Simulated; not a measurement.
# EuCl2, PBE +U: a self-consistent calculation at fixed positions

Program: an electronic-structure code (development build), plane waves with its own PAW datasets. The cell is a known structure type with other elements put in, at an estimated volume. It was generated, and needn't be a real material.

## Input

Lengths are in Å, energies in eV and positions fractional. Keys for the starting density, mixing and convergence are left out.

```yaml
crystal:
  lattice:
    - [0.0, 3.42385069, 3.42385069]
    - [3.42385069, 0.0, 3.42385069]
    - [3.42385069, 3.42385069, 0.0]
  atoms:
    - { symbol: Eu, position: [0.0, 0.0, 0.0], spin: 7.0 }
    - { symbol: Cl, position: [0.25, 0.25, 0.25] }
    - { symbol: Cl, position: [0.75, 0.75, 0.75] }
kpoints:
  mp_grid: { grid: [5, 5, 5], shift: [0.0, 0.0, 0.0] }
magnetization:
  spin_polarized: true
scf:
  occupations: { method: fermi_dirac, width: 0.0799 }
hamiltonian:
  pseudopotentials: { kind: paw }
  xc: pbe
  hubbard:
    sites: [{ species: Eu, l: f, u_eff: 5.86 }]
    projectors: all-electron-ortho-atomic
basis:
  ecutwfc: 420
```

## Result

- Free energy: -10932.4821 eV per cell, -3644.1607 eV per atom (its zero depends on the PAW datasets)
- Energy extrapolated to zero smearing: -10932.4821 eV per cell
- Valence electrons: 31
- k-points at the start of the run: 10
- Spin: collinear
- Total spin moment of the cell: about 7.0 μB

Electrons near each atom are the smooth valence density's integral over a sphere (radii in Å: Eu 1.40, Cl 1.28). The spheres may overlap, only waves up to 11 Å⁻¹ are summed, and the values aren't ionic charges. The spin moments are the program's own, from other spheres that don't overlap.

| Atom | Electrons | Spin moment, μB |
|---|---|---|
| Eu 1 | 14.82 | 6.89 |
| Cl 2 | 6.28 | -0.01 |
| Cl 3 | 6.28 | -0.01 |

Eigenvalues of the Hubbard occupation matrices (spin up; spin down):

- Eu 1 4f: 1.00 1.00 1.00 1.00 1.00 1.00 1.00; 0.00 0.00 0.00 0.00 0.00 0.00 0.00

Long-wave Fourier components of the smooth valence density, as the integral over the cell of the density times exp(-iG·r), in electrons:

| h k l | d, Å | Re | Im |
|---|---|---|---|
| 0 1 0 | 3.954 | 11.9 | 0.00 |
| 1 0 0 | 3.954 | 11.9 | 0.00 |
| 1 1 1 | 3.954 | 11.9 | 0.00 |
| 0 0 1 | 3.954 | 11.9 | 0.00 |
| 0 1 1 | 3.424 | 2.47 | 0.00 |
| 1 0 1 | 3.424 | 2.47 | 0.00 |
| 1 1 0 | 3.424 | 2.47 | 0.00 |
| 1 1 2 | 2.421 | 12.8 | 0.00 |
| 1 2 1 | 2.421 | 12.8 | 0.00 |
| 1 -1 0 | 2.421 | 12.8 | 0.00 |
| 2 1 1 | 2.421 | 12.8 | 0.00 |
| 0 1 -1 | 2.421 | 12.8 | 0.00 |
| 1 0 -1 | 2.421 | 12.8 | 0.00 |
| 0 2 1 | 2.065 | 6.41 | 0.00 |

This state isn't known to be the ground state.
